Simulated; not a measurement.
# PSe, HSE06: a self-consistent calculation at fixed positions

Program: an electronic-structure code (development build), plane waves with its own PAW datasets. The cell is a known structure type with other elements put in, at an estimated volume. It was generated, and needn't be a real material.

## Input

Lengths are in Å, energies in eV and positions fractional. Keys for the starting density, mixing and convergence are left out.

```yaml
crystal:
  lattice:
    - [0.0, 2.789078, 2.789078]
    - [2.789078, 0.0, 2.789078]
    - [2.789078, 2.789078, 0.0]
  atoms:
    - { symbol: P, position: [0.5, 0.5, 0.5] }
    - { symbol: Se, position: [0.0, 0.0, 0.0] }
kpoints:
  mp_grid: { grid: [3, 3, 3], shift: [0, 0, 0] }
magnetization:
  spin_polarized: false
scf:
  occupations: { method: fermi_dirac }
hamiltonian:
  pseudopotentials: { kind: paw }
  xc: hse06
basis:
  ecutwfc: 420
```

## Result

The hybrid ran on the mesh above. Its free energy and density were then corrected to a 6×6×6 mesh, by adding the change that a PBE run showed between the two meshes.

- Free energy: -6225.4742 eV per cell, -3112.7371 eV per atom (its zero depends on the PAW datasets)
- Valence electrons: 21
- k-points at the start of the run: 4
- Spin: not polarised

Electrons near each atom are the smooth valence density's integral over a sphere (radii in Å: P 1.39, Se 1.40). The spheres may overlap, only waves up to 11 Å⁻¹ are summed, and the values aren't ionic charges.

| Atom | Electrons |
|---|---|
| P 1 | 4.00 |
| Se 2 | 14.72 |

Long-wave Fourier components of the smooth valence density, as the integral over the cell of the density times exp(-iG·r), in electrons:

| h k l | d, Å | Re | Im |
|---|---|---|---|
| 0 0 1 | 3.220 | 9.35 | 0.00 |
| 0 1 0 | 3.220 | 9.35 | 0.00 |
| 1 0 0 | 3.220 | 9.35 | 0.00 |
| 1 1 1 | 3.220 | 9.35 | 0.00 |
| 0 1 1 | 2.789 | 11.6 | 0.00 |
| 1 0 1 | 2.789 | 11.6 | 0.00 |
| 1 1 0 | 2.789 | 11.6 | 0.00 |
| 0 1 -1 | 1.972 | 7.87 | 0.00 |
| 1 0 -1 | 1.972 | 7.87 | 0.00 |
| 1 1 2 | 1.972 | 7.87 | 0.00 |
| 1 2 1 | 1.972 | 7.87 | 0.00 |
| 1 -1 0 | 1.972 | 7.87 | 0.00 |
| 2 1 1 | 1.972 | 7.87 | 0.00 |
| 0 1 2 | 1.682 | 6.51 | 0.00 |

This state isn't known to be the ground state.
